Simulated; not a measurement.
# Ge2NdCo2, PBE: a self-consistent calculation at fixed positions

Program: an electronic-structure code (development build), plane waves with its own PAW datasets. The cell is a known structure type with other elements put in, then strained and with its atoms displaced. It was generated, and needn't be a real material.

## Input

Lengths are in Å, energies in eV and positions fractional. Keys for the starting density, mixing and convergence are left out.

```yaml
crystal:
  lattice:
    - [0.001666, 4.059546, -0.011064]
    - [4.070768, 0.001666, -0.000631]
    - [2.037007, 2.04445, -5.099966]
  atoms:
    - { symbol: Ge, position: [0.4014, 0.38173, 0.243032] }
    - { symbol: Ge, position: [0.604318, 0.66946, 0.734386] }
    - { symbol: Nd, position: [0.973597, 0.991481, 0.032576] }
    - { symbol: Co, position: [0.724778, 0.159005, 0.519562] }
    - { symbol: Co, position: [0.239093, 0.759988, 0.482759] }
kpoints:
  mp_grid: { grid: [5, 5, 4], shift: [0.0, 0.0, 0.5] }
magnetization:
  spin_polarized: false
scf:
  occupations: { method: fermi_dirac }
  lower_state_search: "off"
hamiltonian:
  pseudopotentials: { kind: paw }
  xc: pbe
basis:
  ecutwfc: 420
```

## Result

- Free energy: -26172.8404 eV per cell, -5234.5681 eV per atom (its zero depends on the PAW datasets)
- Energy extrapolated to zero smearing: -26172.5104 eV per cell
- Valence electrons: 76
- k-points at the start of the run: 50
- Spin: not polarised

Electrons near each atom are the smooth valence density's integral over a sphere (radii in Å: Ge 1.40, Nd 1.40, Co 1.39). The spheres may overlap, only waves up to 11 Å⁻¹ are summed, and the values aren't ionic charges.

| Atom | Electrons |
|---|---|
| Ge 1 | 13.29 |
| Ge 2 | 13.82 |
| Nd 3 | 11.55 |
| Co 4 | 17.23 |
| Co 5 | 16.85 |

Long-wave Fourier components of the smooth valence density, as its integral over the cell times exp(-iG·r), in electrons:

| h k l | d, Å | Re | Im |
|---|---|---|---|
| 0 0 1 | 5.094 | -20.7 | -1.96 |
| 0 1 1 | 3.781 | -13.8 | -1.13 |
| 0 1 0 | 3.780 | 3.62 | 4.81 |
| 1 0 1 | 3.778 | -6.03 | -1.20 |
| 1 0 0 | 3.764 | -10.5 | 1.57 |
| 1 1 1 | 2.876 | 2.47 | -10.5 |
| 1 -1 0 | 2.873 | 0.55 | 6.68 |
| 1 0 2 | 2.612 | 24.2 | 1.00 |
| 0 1 2 | 2.608 | 18.7 | -1.63 |
| 0 1 -1 | 2.607 | 9.49 | -4.49 |
| 1 0 -1 | 2.598 | 19.5 | 1.37 |
| 0 0 2 | 2.547 | 9.59 | -4.89 |
| 1 1 2 | 2.509 | 24.6 | 6.96 |
| 1 -1 1 | 2.506 | 20.8 | -4.69 |

This state isn't known to be the ground state.
